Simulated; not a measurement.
# AgEu, a composed functional +U: a self-consistent calculation at fixed positions

Program: an electronic-structure code (development build), plane waves with its own PAW datasets. The cell is a known structure type with other elements put in, then strained and with its atoms displaced. It was generated, and needn't be a real material.

## Input

Lengths are in Å, energies in eV and positions fractional. Keys for the starting density, mixing and convergence are left out.

```yaml
crystal:
  lattice:
    - [3.834373, 0.037275, -0.005986]
    - [0.037275, 3.826782, 0.002598]
    - [-0.005986, 0.002598, 3.807169]
  symmetry: { detect: false, time_reversal: true }
  atoms:
    - { symbol: Ag, position: [0.043146, 0.990552, 0.012894] }
    - { symbol: Eu, position: [0.536689, 0.537464, 0.493818] }
kpoints:
  mp_grid: { grid: [5, 5, 5], shift: [0.0, 0.0, 0.0] }
magnetization:
  spin_polarized: false
scf:
  occupations: { method: tetrahedron }
hamiltonian:
  pseudopotentials: { kind: paw }
  xc: { exchange: { slater: 0.79, rpbe: 0.21 }, correlation: lyp }
  hubbard:
    projectors: all-electron-ortho-atomic
    sites: [{ species: Eu, l: f, u_eff: 6.46 }]
basis:
  ecutwfc: 420
```

## Result

- Free energy: -15979.2520 eV per cell, -7989.6260 eV per atom (its zero depends on the PAW datasets)
- Valence electrons: 36
- k-points at the start of the run: 63
- Spin: not polarised

Electrons near each atom are the smooth valence density's integral over a sphere (radii in Å: Ag 1.40, Eu 1.40). The spheres may overlap, only waves up to 11 Å⁻¹ are summed, and the values aren't ionic charges.

| Atom | Electrons |
|---|---|
| Ag 1 | 18.03 |
| Eu 2 | 14.54 |

Eigenvalues of the Hubbard occupation matrices (for one spin):

- Eu 2 4f: 0.00 0.00 0.00 0.12 1.00 1.00 1.00

Long-wave Fourier components of the smooth valence density, as its integral over the cell times exp(-iG·r), in electrons:

| h k l | d, Å | Re | Im |
|---|---|---|---|
| 1 0 0 | 3.834 | 3.00 | -1.32 |
| 0 1 0 | 3.826 | 3.52 | 3.55 |
| 0 0 1 | 3.807 | 3.20 | -1.63 |
| 1 1 0 | 2.735 | 19.2 | -6.35 |
| 1 0 -1 | 2.706 | 19.6 | -4.47 |
| 0 1 1 | 2.701 | 20.0 | -1.92 |
| 1 0 1 | 2.697 | 19.2 | -5.62 |
| 0 1 -1 | 2.697 | 19.7 | -0.69 |
| 1 -1 0 | 2.682 | 19.4 | -3.69 |
| 1 1 -1 | 2.223 | 3.32 | 2.11 |
| 1 1 1 | 2.220 | 2.75 | 0.14 |
| 1 -1 -1 | 2.196 | 2.24 | -2.07 |
| 1 -1 1 | 2.189 | 1.75 | -4.00 |
| 2 0 0 | 1.917 | 11.5 | -6.44 |

This state isn't known to be the ground state.
